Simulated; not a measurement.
# Cl8SbI3, PBE: a self-consistent calculation at fixed positions

Program: an electronic-structure code (development build), plane waves with its own PAW datasets. The cell is a slab in vacuum. It was generated, and needn't be a real material.

## Input

Lengths are in Å, energies in eV and positions fractional. Keys for the starting density, mixing and convergence are left out.

```yaml
crystal:
  lattice:
    - [7.125167, 0.0, 0.0]
    - [1.049259, 10.269286, 0.0]
    - [0.0, 0.0, 20.8182739]
  atoms:
    - { symbol: Cl, position: [0.467073, 0.537588, 0.57327439] }
    - { symbol: Cl, position: [0.475611, 0.847708, 0.49513308] }
    - { symbol: Cl, position: [0.821432, 0.284884, 0.49146807] }
    - { symbol: Cl, position: [0.15206, 0.067382, 0.58803414] }
    - { symbol: Cl, position: [0.684495, 0.041554, 0.57611796] }
    - { symbol: Cl, position: [0.264835, 0.381425, 0.47983143] }
    - { symbol: Sb, position: [0.95464, 0.420408, 0.43004406] }
    - { symbol: I, position: [0.995372, 0.951454, 0.41320252] }
    - { symbol: I, position: [0.628742, 0.160844, 0.40829514] }
    - { symbol: I, position: [0.326948, 0.717342, 0.44002148] }
    - { symbol: Cl, position: [0.059309, 0.784816, 0.59170486] }
    - { symbol: Cl, position: [0.861182, 0.611615, 0.4806308] }
kpoints:
  mp_grid: { grid: [3, 2, 1], shift: [0.0, 0.5, 0.0] }
magnetization:
  spin_polarized: false
scf:
  occupations: { method: fermi_dirac }
  lower_state_search: "off"
hamiltonian:
  pseudopotentials: { kind: paw }
  xc: pbe
efield:
  axis: 3
  dipole_correction: true
basis:
  ecutwfc: 420
```

## Result

- Free energy: -37655.7176 eV per cell, -3137.9765 eV per atom (its zero depends on the PAW datasets)
- Energy extrapolated to zero smearing: -37655.3875 eV per cell
- Valence electrons: 122
- k-points at the start of the run: 3
- Spin: not polarised

Electrons near each atom are the smooth valence density's integral over a sphere (radii in Å: Cl 1.28, Sb 1.40, I 1.40). The spheres may overlap, only waves up to 11 Å⁻¹ are summed, and the values aren't ionic charges.

| Atom | Electrons |
|---|---|
| Cl 1 | 5.94 |
| Cl 2 | 6.29 |
| Cl 3 | 6.31 |
| Cl 4 | 5.86 |
| Cl 5 | 5.92 |
| Cl 6 | 6.14 |
| Sb 7 | 13.25 |
| I 8 | 14.90 |
| I 9 | 14.93 |
| I 10 | 15.13 |
| Cl 11 | 5.87 |
| Cl 12 | 6.22 |

Long-wave Fourier components of the smooth valence density, as the integral over the cell of the density times exp(-iG·r), in electrons:

| h k l | d, Å | Re | Im |
|---|---|---|---|
| 0 0 1 | 20.818 | -109 | -18.7 |
| 0 0 2 | 10.409 | 73.9 | 32.3 |
| 0 1 0 | 10.269 | 8.36 | 2.54 |
| 0 1 1 | 9.210 | -9.10 | -4.00 |
| 0 1 -1 | 9.210 | -0.78 | -1.87 |
| 0 1 2 | 7.310 | 2.40 | 4.60 |
| 0 1 -2 | 7.310 | -9.61 | 3.05 |
| 1 0 0 | 7.088 | 11.1 | 2.02 |
| 0 0 3 | 6.939 | -30.2 | -37.9 |
| 1 0 1 | 6.710 | -4.42 | -5.50 |
| 1 0 -1 | 6.710 | -13.9 | 2.82 |
| 1 1 0 | 6.132 | 24.6 | 5.70 |
| 1 1 1 | 5.882 | -17.7 | -8.08 |
| 1 1 -1 | 5.882 | -23.2 | 1.62 |

This state isn't known to be the ground state.
